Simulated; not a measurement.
# CsCd4As3, r2SCAN: a self-consistent calculation at fixed positions

Program: an electronic-structure code (development build), plane waves with its own PAW datasets. The cell is strained, with displaced atoms. It was generated, and needn't be a real material.

## Input

Lengths are in Å, energies in eV and positions fractional. Keys for the starting density, mixing and convergence are left out.

```yaml
crystal:
  lattice:
    - [4.635573, -0.021633, 0.002405]
    - [-0.021633, 4.63673, 0.007902]
    - [0.005767, 0.018946, 11.156176]
  atoms:
    - { symbol: Cs, position: [0.998515, 0.003709, 0.496126] }
    - { symbol: Cd, position: [0.016084, 0.49202, 0.161618] }
    - { symbol: Cd, position: [0.498967, 0.005592, 0.15908] }
    - { symbol: Cd, position: [0.993067, 0.5012, 0.837458] }
    - { symbol: Cd, position: [0.504995, 0.005459, 0.841075] }
    - { symbol: As, position: [0.499075, 0.493485, 0.299797] }
    - { symbol: As, position: [0.497374, 0.518907, 0.706634] }
    - { symbol: As, position: [0.992561, 0.015971, 0.996193] }
kpoints:
  mp_grid: { grid: [4, 4, 2], shift: [0.5, 0.5, 0.0] }
magnetization:
  spin_polarized: false
scf:
  occupations: { method: gaussian, width: 0.0247 }
  lower_state_search: "off"
hamiltonian:
  pseudopotentials: { kind: paw }
  xc: r2scan
basis:
  ecutwfc: 500
```

## Result

- Free energy: -53355.2495 eV per cell, -6669.4062 eV per atom (its zero depends on the PAW datasets)
- Energy extrapolated to zero smearing: -53355.2495 eV per cell
- Valence electrons: 134
- k-points at the start of the run: 16
- Spin: not polarised

Electrons near each atom are the smooth valence density's integral over a sphere (radii in Å: Cs 1.40, Cd 1.40, As 1.40). The spheres may overlap, only waves up to 11 Å⁻¹ are summed, and the values aren't ionic charges.

| Atom | Electrons |
|---|---|
| Cs 1 | 6.67 |
| Cd 2 | 18.64 |
| Cd 3 | 18.64 |
| Cd 4 | 18.67 |
| Cd 5 | 18.66 |
| As 6 | 13.96 |
| As 7 | 13.99 |
| As 8 | 14.03 |

Long-wave Fourier components of the smooth valence density, as its integral over the cell times exp(-iG·r), in electrons:

| h k l | d, Å | Re | Im |
|---|---|---|---|
| 0 0 1 | 11.156 | 39.2 | 0.37 |
| 0 0 2 | 5.578 | -32.9 | 1.75 |
| 0 1 0 | 4.637 | -7.25 | -2.26 |
| 1 0 0 | 4.635 | -7.39 | -0.18 |
| 0 1 1 | 4.287 | 12.0 | -2.30 |
| 1 0 1 | 4.282 | 11.3 | 0.47 |
| 1 0 -1 | 4.279 | 16.0 | 0.19 |
| 0 1 -1 | 4.276 | 17.3 | -2.33 |
| 0 0 3 | 3.719 | -35.6 | -0.76 |
| 0 1 2 | 3.572 | 35.0 | -1.26 |
| 1 0 2 | 3.567 | 30.3 | 0.94 |
| 1 0 -2 | 3.563 | 35.3 | 1.04 |
| 0 1 -2 | 3.560 | 34.5 | -1.28 |
| 1 -1 0 | 3.293 | -21.4 | 3.55 |

This state isn't known to be the ground state.
